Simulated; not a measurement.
# BaTiO3F, PBE0: a self-consistent calculation at fixed positions

Program: an electronic-structure code (development build), plane waves with its own PAW datasets. The cell is a crystal's, with a point defect. It was generated, and needn't be a real material.

## Input

Lengths are in Å, energies in eV and positions fractional. Keys for the starting density, mixing and convergence are left out.

```yaml
crystal:
  lattice:
    - [4.074352, 0.012277, -0.003187]
    - [0.012277, 4.082631, -0.017341]
    - [-0.003202, -0.01742, 4.118497]
  atoms:
    - { symbol: Ba, position: [0.993309, 0.009262, 0.998172], spin: 0.0 }
    - { symbol: Ti, position: [0.497706, 0.487126, 0.494644], spin: 1.0 }
    - { symbol: O, position: [0.523125, 0.496291, 0.991574], spin: 0.0 }
    - { symbol: O, position: [0.480675, 0.996285, 0.491868], spin: 0.0 }
    - { symbol: O, position: [0.980951, 0.51134, 0.494837], spin: 0.0 }
    - { symbol: F, position: [0.148515, 0.504309, 0.263419], spin: 0.0 }
kpoints:
  mp_grid: { grid: [5, 5, 5], shift: [0, 0, 0] }
magnetization:
  spin_polarized: true
scf:
  occupations: { method: fermi_dirac, width: 0.0669 }
hamiltonian:
  pseudopotentials: { kind: paw }
  xc: pbe0
basis:
  ecutwfc: 420
```

## Result

- Free energy: -10959.8258 eV per cell, -1826.6376 eV per atom (its zero depends on the PAW datasets)
- Energy extrapolated to zero smearing: -10959.8258 eV per cell
- Valence electrons: 47
- k-points at the start of the run: 63
- Spin: collinear
- Total spin moment of the cell: about 1.0 μB

Electrons near each atom are the smooth valence density's integral over a sphere (radii in Å: Ba 1.40, Ti 1.40, O 0.95, F 0.96). The spheres may overlap, only waves up to 11 Å⁻¹ are summed, and the values aren't ionic charges. The spin moments are the program's own, from other spheres that don't overlap.

| Atom | Electrons | Spin moment, μB |
|---|---|---|
| Ba 1 | 7.47 | 0.00 |
| Ti 2 | 12.35 | 0.59 |
| O 3 | 5.77 | -0.02 |
| O 4 | 5.74 | 0.04 |
| O 5 | 6.50 | 0.01 |
| F 6 | 7.55 | 0.00 |

Long-wave Fourier components of the smooth valence density, as its integral over the cell times exp(-iG·r), in electrons:

| h k l | d, Å | Re | Im |
|---|---|---|---|
| 0 0 1 | 4.118 | -9.01 | -6.24 |
| 0 1 0 | 4.082 | -14.3 | -0.50 |
| 1 0 0 | 4.074 | -5.50 | -3.90 |
| 0 1 -1 | 2.912 | 5.89 | -5.18 |
| 1 0 -1 | 2.899 | 9.97 | 4.03 |
| 1 0 1 | 2.894 | 1.67 | -1.61 |
| 1 1 0 | 2.893 | 3.03 | 3.42 |
| 0 1 1 | 2.887 | 6.06 | 4.86 |
| 1 -1 0 | 2.875 | 2.77 | 1.87 |
| 1 1 -1 | 2.375 | 3.66 | -3.45 |
| 1 -1 1 | 2.363 | 10.7 | 3.76 |
| 1 1 1 | 2.359 | 11.0 | 2.20 |
| 1 -1 -1 | 2.352 | 3.68 | -2.25 |
| 0 0 2 | 2.059 | 11.8 | 1.72 |

This state isn't known to be the ground state. A hybrid can settle in a wrong state on a partly filled d or f shell, so these values are doubtful.
